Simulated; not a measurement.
# Tl2Ti2P2S10, r2SCAN: a self-consistent calculation at fixed positions

Program: an electronic-structure code (development build), plane waves with its own PAW datasets. The cell is strained, with displaced atoms. It was generated, and needn't be a real material.

## Input

Lengths are in Å, energies in eV and positions fractional. Keys for the starting density, mixing and convergence are left out.

```yaml
crystal:
  lattice:
    - [6.260274, 0.095203, -0.047127]
    - [-0.130282, 6.995557, -0.007841]
    - [-1.306685, -2.578707, 8.567398]
  atoms:
    - { symbol: Tl, position: [0.295501, 0.311566, 0.566503] }
    - { symbol: Tl, position: [0.710012, 0.690893, 0.439498] }
    - { symbol: Ti, position: [0.488112, 0.259918, 0.010568] }
    - { symbol: Ti, position: [0.49955, 0.731574, 0.005497] }
    - { symbol: P, position: [0.746742, 0.090124, 0.286188] }
    - { symbol: P, position: [0.279661, 0.909651, 0.72606] }
    - { symbol: S, position: [0.412383, 0.073234, 0.15606] }
    - { symbol: S, position: [0.602975, 0.941445, 0.803826] }
    - { symbol: S, position: [0.320018, 0.539221, 0.154291] }
    - { symbol: S, position: [0.657319, 0.46906, 0.852854] }
    - { symbol: S, position: [0.836388, 0.322475, 0.188954] }
    - { symbol: S, position: [0.140034, 0.721817, 0.834079] }
    - { symbol: S, position: [0.147836, 0.161946, 0.836231] }
    - { symbol: S, position: [0.870815, 0.837375, 0.172314] }
    - { symbol: S, position: [0.774191, 0.172693, 0.509979] }
    - { symbol: S, position: [0.248611, 0.79931, 0.490655] }
kpoints:
  mp_grid: { grid: [3, 3, 2], shift: [0.0, 0.0, 0.5] }
magnetization:
  spin_polarized: false
scf:
  occupations: { method: fermi_dirac }
  lower_state_search: "off"
hamiltonian:
  pseudopotentials: { kind: paw }
  xc: r2scan
basis:
  ecutwfc: 500
```

## Result

- Free energy: -38514.2246 eV per cell, -2407.1390 eV per atom (its zero depends on the PAW datasets)
- Energy extrapolated to zero smearing: -38514.2229 eV per cell
- Valence electrons: 120
- k-points at the start of the run: 9
- Spin: not polarised

Electrons near each atom are the smooth valence density's integral over a sphere (radii in Å: Tl 1.40, Ti 1.40, P 1.39, S 1.32). The spheres may overlap, only waves up to 11 Å⁻¹ are summed, and the values aren't ionic charges.

| Atom | Electrons |
|---|---|
| Tl 1 | 11.13 |
| Tl 2 | 11.16 |
| Ti 3 | 11.08 |
| Ti 4 | 10.83 |
| P 5 | 5.54 |
| P 6 | 5.68 |
| S 7 | 5.55 |
| S 8 | 5.48 |
| S 9 | 5.27 |
| S 10 | 5.29 |
| S 11 | 5.37 |
| S 12 | 5.39 |
| S 13 | 5.51 |
| S 14 | 5.47 |
| S 15 | 5.52 |
| S 16 | 5.41 |

Long-wave Fourier components of the smooth valence density, as its integral over the cell times exp(-iG·r), in electrons:

| h k l | d, Å | Re | Im |
|---|---|---|---|
| 0 0 1 | 8.554 | 9.11 | -0.62 |
| 0 1 0 | 6.701 | 1.89 | 0.70 |
| 0 1 -1 | 6.213 | -1.14 | -2.39 |
| 1 0 0 | 6.177 | -27.2 | -0.60 |
| 1 0 -1 | 5.449 | -31.8 | -1.81 |
| 0 1 1 | 4.664 | 1.71 | 1.24 |
| 1 -1 0 | 4.660 | 8.62 | -0.65 |
| 1 0 1 | 4.659 | -0.92 | -2.62 |
| 1 1 -1 | 4.548 | 1.62 | 0.84 |
| 1 1 0 | 4.432 | -3.62 | 1.18 |
| 0 0 2 | 4.277 | 17.4 | -2.00 |
| 1 -1 1 | 4.230 | -2.51 | -2.11 |
| 0 1 -2 | 4.193 | 3.71 | 0.23 |
| 1 -1 -1 | 3.967 | -10.4 | -3.51 |

This state isn't known to be the ground state.
